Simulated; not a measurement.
# Si2Ni2La, PBE: a self-consistent calculation at fixed positions

Program: an electronic-structure code (development build), plane waves with its own PAW datasets. The cell is a known structure type with other elements put in, then strained and with its atoms displaced. It was generated, and needn't be a real material.

## Input

Lengths are in Å, energies in eV and positions fractional. Keys for the starting density, mixing and convergence are left out.

```yaml
crystal:
  lattice:
    - [-0.007196, 4.139256, 0.001515]
    - [4.2114, -0.007196, 0.019173]
    - [2.080125, 2.064294, -4.897686]
  atoms:
    - { symbol: Si, position: [0.37141, 0.378888, 0.222372] }
    - { symbol: Si, position: [0.621576, 0.633086, 0.744321] }
    - { symbol: Ni, position: [0.768913, 0.225705, 0.493779] }
    - { symbol: Ni, position: [0.268306, 0.775575, 0.494677] }
    - { symbol: La, position: [0.994869, 0.00032, 0.017577] }
kpoints:
  mp_grid: { grid: [5, 5, 4], shift: [0.5, 0.0, 0.5] }
magnetization:
  spin_polarized: false
scf:
  occupations: { method: fermi_dirac }
  lower_state_search: "off"
hamiltonian:
  pseudopotentials: { kind: paw }
  xc: pbe
basis:
  ecutwfc: 420
```

## Result

- Free energy: -19204.6655 eV per cell, -3840.9331 eV per atom (its zero depends on the PAW datasets)
- Energy extrapolated to zero smearing: -19204.6100 eV per cell
- Valence electrons: 55
- k-points at the start of the run: 50
- Spin: not polarised

Electrons near each atom are the smooth valence density's integral over a sphere (radii in Å: Si 1.40, Ni 1.38, La 1.40). The spheres may overlap, only waves up to 11 Å⁻¹ are summed, and the values aren't ionic charges.

| Atom | Electrons |
|---|---|
| Si 1 | 3.59 |
| Si 2 | 3.61 |
| Ni 3 | 17.73 |
| Ni 4 | 17.72 |
| La 5 | 8.27 |

Long-wave Fourier components of the smooth valence density, as its integral over the cell times exp(-iG·r), in electrons:

| h k l | d, Å | Re | Im |
|---|---|---|---|
| 0 0 1 | 4.908 | -24.6 | -1.94 |
| 0 1 0 | 3.883 | 7.88 | 0.06 |
| 0 1 1 | 3.857 | -1.97 | -1.00 |
| 1 0 0 | 3.815 | 3.12 | 0.11 |
| 1 0 1 | 3.813 | 2.92 | -0.81 |
| 1 -1 0 | 2.957 | -20.6 | 3.30 |
| 1 1 1 | 2.947 | -20.7 | 2.16 |
| 0 1 -1 | 2.595 | -0.05 | 0.36 |
| 0 1 2 | 2.572 | 7.60 | -0.24 |
| 1 0 -1 | 2.568 | 3.55 | 0.38 |
| 1 0 2 | 2.566 | 3.45 | -0.36 |
| 1 -1 1 | 2.539 | 27.4 | -2.11 |
| 1 1 0 | 2.534 | 27.1 | -2.89 |
| 1 -1 -1 | 2.526 | 27.0 | -3.27 |

This state isn't known to be the ground state.
